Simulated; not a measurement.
# S2O6Hg, r2SCAN: a self-consistent calculation at fixed positions

Program: an electronic-structure code (development build), plane waves with its own PAW datasets. The cell is a known structure type with other elements put in, at an estimated volume. It was generated, and needn't be a real material.

## Input

Lengths are in Å, energies in eV and positions fractional. Keys for the starting density, mixing and convergence are left out.

```yaml
crystal:
  lattice:
    - [2.529814, 4.381764, 0.0]
    - [-2.529814, 4.381764, 0.0]
    - [0.0, 0.0, 5.133164]
  atoms:
    - { symbol: S, position: [0.6667, 0.6666, 0.5] }
    - { symbol: O, position: [0.38, 0.62, 0.29] }
    - { symbol: O, position: [0.0, 0.38, 0.29] }
    - { symbol: O, position: [0.62, 0.0, 0.29] }
    - { symbol: O, position: [0.0, 0.62, 0.71] }
    - { symbol: O, position: [0.62, 0.38, 0.71] }
    - { symbol: O, position: [0.38, 0.0, 0.71] }
    - { symbol: Hg, position: [0.0, 0.0, 0.0] }
    - { symbol: S, position: [0.3333, 0.3334, 0.5] }
kpoints:
  mp_grid: { grid: [4, 4, 4], shift: [0.0, 0.0, 0.0] }
magnetization:
  spin_polarized: false
scf:
  occupations: { method: fermi_dirac, width: 0.1152 }
  lower_state_search: "off"
hamiltonian:
  pseudopotentials: { kind: paw }
  xc: r2scan
basis:
  ecutwfc: 500
```

## Result

- Free energy: -19036.3271 eV per cell, -2115.1475 eV per atom (its zero depends on the PAW datasets)
- Energy extrapolated to zero smearing: -19036.2331 eV per cell
- Valence electrons: 68
- k-points at the start of the run: 24
- Spin: not polarised

Electrons near each atom are the smooth valence density's integral over a sphere (radii in Å: S 1.32, O 0.95, Hg 1.40). The spheres may overlap, only waves up to 11 Å⁻¹ are summed, and the values aren't ionic charges.

| Atom | Electrons |
|---|---|
| S 1 | 5.80 |
| O 2 | 5.58 |
| O 3 | 5.58 |
| O 4 | 5.58 |
| O 5 | 5.58 |
| O 6 | 5.58 |
| O 7 | 5.58 |
| Hg 8 | 18.27 |
| S 9 | 5.80 |

Long-wave Fourier components of the smooth valence density, as its integral over the cell times exp(-iG·r), in electrons:

| h k l | d, Å | Re | Im |
|---|---|---|---|
| 0 0 1 | 5.133 | 0.28 | 0.00 |
| 0 1 0 | 4.382 | 7.25 | 0.00 |
| 1 0 0 | 4.382 | 7.25 | 0.00 |
| 1 1 0 | 4.382 | 7.25 | 0.00 |
| 0 1 1 | 3.333 | 17.1 | 0.00 |
| 0 1 -1 | 3.333 | 17.1 | 0.00 |
| 1 0 1 | 3.333 | 17.1 | 0.00 |
| 1 0 -1 | 3.333 | 17.1 | 0.00 |
| 1 1 1 | 3.333 | 17.1 | 0.00 |
| 1 1 -1 | 3.333 | 17.1 | 0.00 |
| 0 0 2 | 2.567 | -6.30 | 0.00 |
| 1 2 0 | 2.530 | 3.01 | 0.00 |
| 1 -1 0 | 2.530 | 3.01 | 0.00 |
| 2 1 0 | 2.530 | 3.01 | 0.00 |

This state isn't known to be the ground state.
